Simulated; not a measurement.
# Ru4Ce4Si4, a composed functional: a self-consistent calculation at fixed positions

Program: an electronic-structure code (development build), plane waves with its own PAW datasets. The cell is strained, with displaced atoms. It was generated, and needn't be a real material.

## Input

Lengths are in Å, energies in eV and positions fractional. Keys for the starting density, mixing and convergence are left out.

```yaml
crystal:
  lattice:
    - [8.284915, -0.048804, -0.048699]
    - [-0.024402, 4.294991, 0.025911]
    - [-0.039997, 0.042561, 7.012463]
  atoms:
    - { symbol: Ru, position: [0.382067, 0.175408, 0.007068] }
    - { symbol: Ru, position: [0.879235, 0.305486, 0.995566] }
    - { symbol: Ru, position: [0.129149, 0.751058, 0.980132] }
    - { symbol: Ru, position: [0.607273, 0.743441, 0.989796] }
    - { symbol: Ce, position: [0.108234, 0.273487, 0.689586] }
    - { symbol: Ce, position: [0.666205, 0.259594, 0.664519] }
    - { symbol: Ce, position: [0.361895, 0.748117, 0.320857] }
    - { symbol: Ce, position: [0.87315, 0.703753, 0.313378] }
    - { symbol: Si, position: [0.135101, 0.288401, 0.230131] }
    - { symbol: Si, position: [0.649637, 0.313555, 0.184715] }
    - { symbol: Si, position: [0.368174, 0.76459, 0.832644] }
    - { symbol: Si, position: [0.896303, 0.769898, 0.834189] }
kpoints:
  mp_grid: { grid: [2, 4, 3], shift: [0.5, 0.5, 0.0] }
magnetization:
  spin_polarized: false
scf:
  occupations: { method: gaussian, width: 0.1209 }
  lower_state_search: "off"
hamiltonian:
  pseudopotentials: { kind: paw }
  xc: { exchange: rpbe, correlation: none }
basis:
  ecutwfc: 420
```

## Result

- Free energy: -51779.6207 eV per cell, -4314.9684 eV per atom (its zero depends on the PAW datasets)
- Energy extrapolated to zero smearing: -51779.5296 eV per cell
- Valence electrons: 128
- k-points at the start of the run: 12
- Spin: not polarised

Electrons near each atom are the smooth valence density's integral over a sphere (radii in Å: Ru 1.40, Ce 1.40, Si 1.40). The spheres may overlap, only waves up to 11 Å⁻¹ are summed, and the values aren't ionic charges.

| Atom | Electrons |
|---|---|
| Ru 1 | 15.42 |
| Ru 2 | 15.52 |
| Ru 3 | 15.58 |
| Ru 4 | 15.42 |
| Ce 5 | 9.44 |
| Ce 6 | 9.35 |
| Ce 7 | 9.40 |
| Ce 8 | 9.47 |
| Si 9 | 3.47 |
| Si 10 | 3.83 |
| Si 11 | 4.23 |
| Si 12 | 4.11 |

Long-wave Fourier components of the smooth valence density, as its integral over the cell times exp(-iG·r), in electrons:

| h k l | d, Å | Re | Im |
|---|---|---|---|
| 1 0 0 | 8.284 | 2.53 | 0.38 |
| 0 0 1 | 7.012 | 46.2 | 1.56 |
| 1 0 -1 | 5.383 | -0.68 | -5.21 |
| 1 0 1 | 5.322 | -3.23 | 1.11 |
| 0 1 0 | 4.295 | -3.75 | 2.07 |
| 2 0 0 | 4.142 | -0.13 | 1.26 |
| 1 -1 0 | 3.831 | -12.0 | -5.04 |
| 1 1 0 | 3.795 | -3.87 | -10.8 |
| 0 1 1 | 3.682 | 15.3 | 4.87 |
| 0 1 -1 | 3.643 | -11.2 | 1.61 |
| 2 0 -1 | 3.584 | -11.9 | 0.39 |
| 2 0 1 | 3.549 | 21.6 | 1.77 |
| 0 0 2 | 3.506 | 24.1 | 4.71 |
| 1 -1 -1 | 3.385 | -2.68 | -4.06 |

This state isn't known to be the ground state.
